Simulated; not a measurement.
# S4Rb4Ru2, a composed functional: a self-consistent calculation at fixed positions

Program: an electronic-structure code (development build), plane waves with its own PAW datasets. The cell is a known structure type with other elements put in, at an estimated volume. It was generated, and needn't be a real material.

## Input

Lengths are in Å, energies in eV and positions fractional. Keys for the starting density, mixing and convergence are left out.

```yaml
crystal:
  lattice:
    - [0.0, 0.0, 6.388357]
    - [7.224578, 0.0, 0.0]
    - [3.612289, 6.667436, -3.194179]
  atoms:
    - { symbol: S, position: [0.8996, 0.2877, 0.7992] }
    - { symbol: S, position: [0.1004, 0.7123, 0.2008] }
    - { symbol: S, position: [0.6004, 0.0869, 0.2008] }
    - { symbol: S, position: [0.3996, 0.9131, 0.7992] }
    - { symbol: Rb, position: [0.14885, 0.19605, 0.2977] }
    - { symbol: Rb, position: [0.85115, 0.80395, 0.7023] }
    - { symbol: Rb, position: [0.35115, 0.49375, 0.7023] }
    - { symbol: Rb, position: [0.64885, 0.50625, 0.2977] }
    - { symbol: Ru, position: [0.25, 0.0, 0.0] }
    - { symbol: Ru, position: [0.75, 0.0, 0.0] }
kpoints:
  mp_grid: { grid: [3, 3, 3], shift: [0.0, 0.0, 0.5] }
magnetization:
  spin_polarized: false
scf:
  occupations: { method: fermi_dirac }
  lower_state_search: "off"
hamiltonian:
  pseudopotentials: { kind: paw }
  xc: { exchange: r2scan, correlation: pbe }
basis:
  ecutwfc: 500
```

## Result

- Free energy: -28520.7578 eV per cell, -2852.0758 eV per atom (its zero depends on the PAW datasets)
- Energy extrapolated to zero smearing: -28520.6813 eV per cell
- Valence electrons: 92
- k-points at the start of the run: 8
- Spin: not polarised

Electrons near each atom are the smooth valence density's integral over a sphere (radii in Å: S 1.32, Rb 1.40, Ru 1.40). The spheres may overlap, only waves up to 11 Å⁻¹ are summed, and the values aren't ionic charges.

| Atom | Electrons |
|---|---|
| S 1 | 5.33 |
| S 2 | 5.33 |
| S 3 | 5.33 |
| S 4 | 5.33 |
| Rb 5 | 7.48 |
| Rb 6 | 7.48 |
| Rb 7 | 7.48 |
| Rb 8 | 7.48 |
| Ru 9 | 14.89 |
| Ru 10 | 14.89 |

Long-wave Fourier components of the smooth valence density, as its integral over the cell times exp(-iG·r), in electrons:

| h k l | d, Å | Re | Im |
|---|---|---|---|
| 0 0 1 | 6.667 | 26.3 | 0.00 |
| 0 1 0 | 6.352 | 25.0 | 0.00 |
| 0 1 1 | 6.352 | 25.0 | 0.00 |
| 1 1 1 | 3.888 | -3.83 | 0.00 |
| 1 1 -1 | 3.888 | 3.83 | 0.00 |
| 1 -1 0 | 3.888 | 3.83 | 0.00 |
| 1 -1 -2 | 3.888 | -3.83 | 0.00 |
| 0 1 2 | 3.786 | 32.1 | 0.00 |
| 0 1 -1 | 3.786 | 32.1 | 0.00 |
| 0 2 1 | 3.612 | 4.56 | 0.00 |
| 0 0 2 | 3.334 | -5.04 | 0.00 |
| 2 0 -1 | 3.194 | 9.43 | 0.00 |
| 0 2 0 | 3.176 | 19.4 | 0.00 |
| 0 2 2 | 3.176 | 19.4 | 0.00 |

This state isn't known to be the ground state.
